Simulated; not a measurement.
# As3Ga4, r2SCAN: a self-consistent calculation at fixed positions

Program: an electronic-structure code (development build), plane waves with its own PAW datasets. The cell is a known structure type with other elements put in, at an estimated volume. It was generated, and needn't be a real material.

## Input

Lengths are in Å, energies in eV and positions fractional. Keys for the starting density, mixing and convergence are left out.

```yaml
crystal:
  lattice:
    - [11.350552, 0.0, 0.0]
    - [-0.632661, 3.736559, 0.0]
    - [0.0, -1.921835, 3.266295]
  atoms:
    - { symbol: As, position: [0.0, 0.0, 0.0] }
    - { symbol: Ga, position: [0.4287, 0.2858, 0.1429] }
    - { symbol: Ga, position: [0.5713, 0.7142, 0.8571] }
    - { symbol: Ga, position: [0.8571, 0.5714, 0.2857] }
    - { symbol: Ga, position: [0.1429, 0.4286, 0.7143] }
    - { symbol: As, position: [0.2858, 0.8572, 0.4286] }
    - { symbol: As, position: [0.7142, 0.1428, 0.5714] }
kpoints:
  mp_grid: { grid: [2, 6, 6], shift: [0.5, 0.5, 0.0] }
magnetization:
  spin_polarized: false
scf:
  occupations: { method: fermi_dirac }
  lower_state_search: "off"
hamiltonian:
  pseudopotentials: { kind: paw }
  xc: r2scan
basis:
  ecutwfc: 500
```

## Result

- Free energy: -29754.9943 eV per cell, -4250.7135 eV per atom (its zero depends on the PAW datasets)
- Energy extrapolated to zero smearing: -29754.9425 eV per cell
- Valence electrons: 97
- k-points at the start of the run: 21
- Spin: not polarised

Electrons near each atom are the smooth valence density's integral over a sphere (radii in Å: As 1.40, Ga 1.40). The spheres may overlap, only waves up to 11 Å⁻¹ are summed, and the values aren't ionic charges.

| Atom | Electrons |
|---|---|
| As 1 | 14.09 |
| Ga 2 | 11.97 |
| Ga 3 | 11.97 |
| Ga 4 | 11.93 |
| Ga 5 | 11.93 |
| As 6 | 14.10 |
| As 7 | 14.10 |

Long-wave Fourier components of the smooth valence density, as its integral over the cell times exp(-iG·r), in electrons:

| h k l | d, Å | Re | Im |
|---|---|---|---|
| 1 0 0 | 11.138 | 1.04 | 0.00 |
| 2 0 0 | 5.569 | -1.33 | 0.00 |
| 3 0 0 | 3.713 | 3.00 | 0.00 |
| 0 1 -1 | 3.266 | -0.92 | 0.00 |
| 1 -1 0 | 3.266 | -0.92 | 0.00 |
| 0 0 1 | 3.266 | -0.92 | 0.00 |
| 0 1 0 | 3.220 | 2.53 | 0.00 |
| 1 -1 1 | 3.220 | 2.54 | 0.00 |
| 1 0 -1 | 3.220 | 2.54 | 0.00 |
| 1 0 1 | 3.055 | 0.60 | 0.00 |
| 1 1 -1 | 3.055 | 0.60 | 0.00 |
| 2 -1 0 | 3.055 | 0.61 | 0.00 |
| 1 1 0 | 2.946 | 2.23 | 0.00 |
| 2 0 -1 | 2.946 | 2.26 | 0.00 |

This state isn't known to be the ground state.
